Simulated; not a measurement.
# Hg3Ge2S8K2, PBE: a self-consistent calculation at fixed positions

Program: an electronic-structure code (development build), plane waves with its own PAW datasets. The cell is a slab in vacuum. It was generated, and needn't be a real material.

## Input

Lengths are in Å, energies in eV and positions fractional. Keys for the starting density, mixing and convergence are left out.

```yaml
crystal:
  lattice:
    - [9.727975, 0.0, 0.0]
    - [0.010897, -8.385554, 0.0]
    - [0.0, 0.0, 14.716874]
  atoms:
    - { symbol: Hg, position: [0.483579, 0.194599, 0.107324] }
    - { symbol: Hg, position: [0.516189, 0.715269, 0.098696] }
    - { symbol: Hg, position: [0.032749, 0.387179, 0.102295] }
    - { symbol: Ge, position: [0.317985, 0.03714, 0.266532] }
    - { symbol: Ge, position: [0.750869, 0.505801, 0.249002] }
    - { symbol: S, position: [0.498414, 0.885621, 0.265005] }
    - { symbol: S, position: [0.574607, 0.383488, 0.264218] }
    - { symbol: S, position: [0.096448, 0.871122, 0.272726] }
    - { symbol: S, position: [0.940102, 0.361353, 0.255156] }
    - { symbol: S, position: [0.266446, 0.141894, 0.151833] }
    - { symbol: S, position: [0.771559, 0.187206, 0.040034] }
    - { symbol: S, position: [0.273126, 0.661206, 0.067686] }
    - { symbol: S, position: [0.778054, 0.658281, 0.123254] }
    - { symbol: K, position: [0.253779, 0.501856, 0.283464] }
    - { symbol: K, position: [0.803673, 0.000324, 0.242802] }
kpoints:
  mp_grid: { grid: [2, 2, 1], shift: [0.0, 0.0, 0.0] }
magnetization:
  spin_polarized: false
scf:
  occupations: { method: cold, width: 0.0661 }
  lower_state_search: "off"
hamiltonian:
  pseudopotentials: { kind: paw }
  xc: pbe
basis:
  ecutwfc: 420
```

## Result

- Free energy: -60321.1501 eV per cell, -4021.4100 eV per atom (its zero depends on the PAW datasets)
- Energy extrapolated to zero smearing: -60321.1501 eV per cell
- Valence electrons: 154
- k-points at the start of the run: 4
- Spin: not polarised

Electrons near each atom are the smooth valence density's integral over a sphere (radii in Å: Hg 1.40, Ge 1.40, S 1.32, K 1.40). The spheres may overlap, only waves up to 11 Å⁻¹ are summed, and the values aren't ionic charges.

| Atom | Electrons |
|---|---|
| Hg 1 | 18.57 |
| Hg 2 | 18.48 |
| Hg 3 | 18.42 |
| Ge 4 | 13.34 |
| Ge 5 | 13.35 |
| S 6 | 5.27 |
| S 7 | 5.44 |
| S 8 | 5.05 |
| S 9 | 5.33 |
| S 10 | 5.66 |
| S 11 | 4.91 |
| S 12 | 5.04 |
| S 13 | 5.18 |
| K 14 | 7.80 |
| K 15 | 7.83 |

Long-wave Fourier components of the smooth valence density, as its integral over the cell times exp(-iG·r), in electrons:

| h k l | d, Å | Re | Im |
|---|---|---|---|
| 0 0 1 | 14.717 | 60.5 | -115 |
| 1 0 0 | 9.728 | -22.4 | -1.81 |
| 0 1 0 | 8.386 | -12.0 | -14.1 |
| 1 0 1 | 8.115 | -15.3 | 16.4 |
| 1 0 -1 | 8.115 | -12.0 | -13.3 |
| 0 0 2 | 7.358 | -39.7 | -60.5 |
| 0 1 1 | 7.286 | -19.7 | -1.91 |
| 0 1 -1 | 7.286 | -0.44 | -14.9 |
| 1 1 0 | 6.356 | -20.8 | -25.0 |
| 1 -1 0 | 6.347 | -15.9 | -1.75 |
| 1 0 2 | 5.869 | 0.88 | 14.3 |
| 1 0 -2 | 5.869 | -2.81 | -15.9 |
| 1 1 1 | 5.835 | -34.0 | 8.54 |
| 1 1 -1 | 5.835 | 8.15 | -25.2 |

This state isn't known to be the ground state.
